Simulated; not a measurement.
# NCH5, PBE: a self-consistent calculation at fixed positions

Program: an electronic-structure code (development build), plane waves with its own PAW datasets. The system is an isolated atom, molecule or cluster in a periodic box.

## Input

Lengths are in Å, energies in eV and positions fractional. Keys for the starting density, mixing and convergence are left out.

```yaml
crystal:
  lattice:
    - [13.943611, 0.0, 0.0]
    - [0.0, 13.56856, 0.0]
    - [0.0, 0.0, 12.986048]
  atoms:
    - { symbol: "N", position: [0.546719633, 0.521827114, 0.508224466] }
    - { symbol: C, position: [0.455893911, 0.481160531, 0.512493748] }
    - { symbol: H, position: [0.544290032, 0.581494837, 0.471686843] }
    - { symbol: H, position: [0.592751654, 0.467622666, 0.476549428] }
    - { symbol: H, position: [0.407248346, 0.533693137, 0.555751052] }
    - { symbol: H, position: [0.452023128, 0.418505163, 0.562722043] }
    - { symbol: H, position: [0.419338091, 0.461739752, 0.437277957] }
kpoints:
  mp_grid: { grid: [1, 1, 1], shift: [0.0, 0.0, 0.0] }
magnetization:
  spin_polarized: false
scf:
  occupations: { method: fixed }
  lower_state_search: "off"
hamiltonian:
  pseudopotentials: { kind: paw }
  xc: pbe
basis:
  ecutwfc: 420
```

## Result

- Free energy: -715.0232 eV per cell, -102.1462 eV per atom (its zero depends on the PAW datasets)
- Valence electrons: 14
- k-points at the start of the run: 1
- Spin: not polarised

Electrons near each atom are the smooth valence density's integral over a sphere (radii in Å: N 1.02, C 1.06, H 0.66). The spheres may overlap, only waves up to 11 Å⁻¹ are summed, and the values aren't ionic charges.

| Atom | Electrons |
|---|---|
| N 1 | 5.62 |
| C 2 | 4.81 |
| H 3 | 1.13 |
| H 4 | 0.89 |
| H 5 | 0.84 |
| H 6 | 0.91 |
| H 7 | 0.84 |

Long-wave Fourier components of the smooth valence density, as its integral over the cell times exp(-iG·r), in electrons:

| h k l | d, Å | Re | Im |
|---|---|---|---|
| 1 0 0 | 13.944 | -12.8 | -0.14 |
| 0 1 0 | 13.569 | -13.3 | 0.01 |
| 0 0 1 | 12.986 | -13.4 | 0.68 |
| 1 1 0 | 9.724 | 11.7 | 0.09 |
| 1 -1 0 | 9.724 | 12.7 | 0.13 |
| 1 0 1 | 9.503 | 12.4 | -0.57 |
| 1 0 -1 | 9.503 | 12.1 | 0.69 |
| 0 1 1 | 9.382 | 12.8 | -0.67 |
| 0 1 -1 | 9.382 | 12.7 | 0.59 |
| 1 1 1 | 7.784 | -11.4 | 0.60 |
| 1 1 -1 | 7.784 | -11.0 | -0.58 |
| 1 -1 1 | 7.784 | -12.2 | 0.50 |
| 1 -1 -1 | 7.784 | -12.1 | -0.67 |
| 2 0 0 | 6.972 | 9.67 | 0.13 |

This state isn't known to be the ground state.
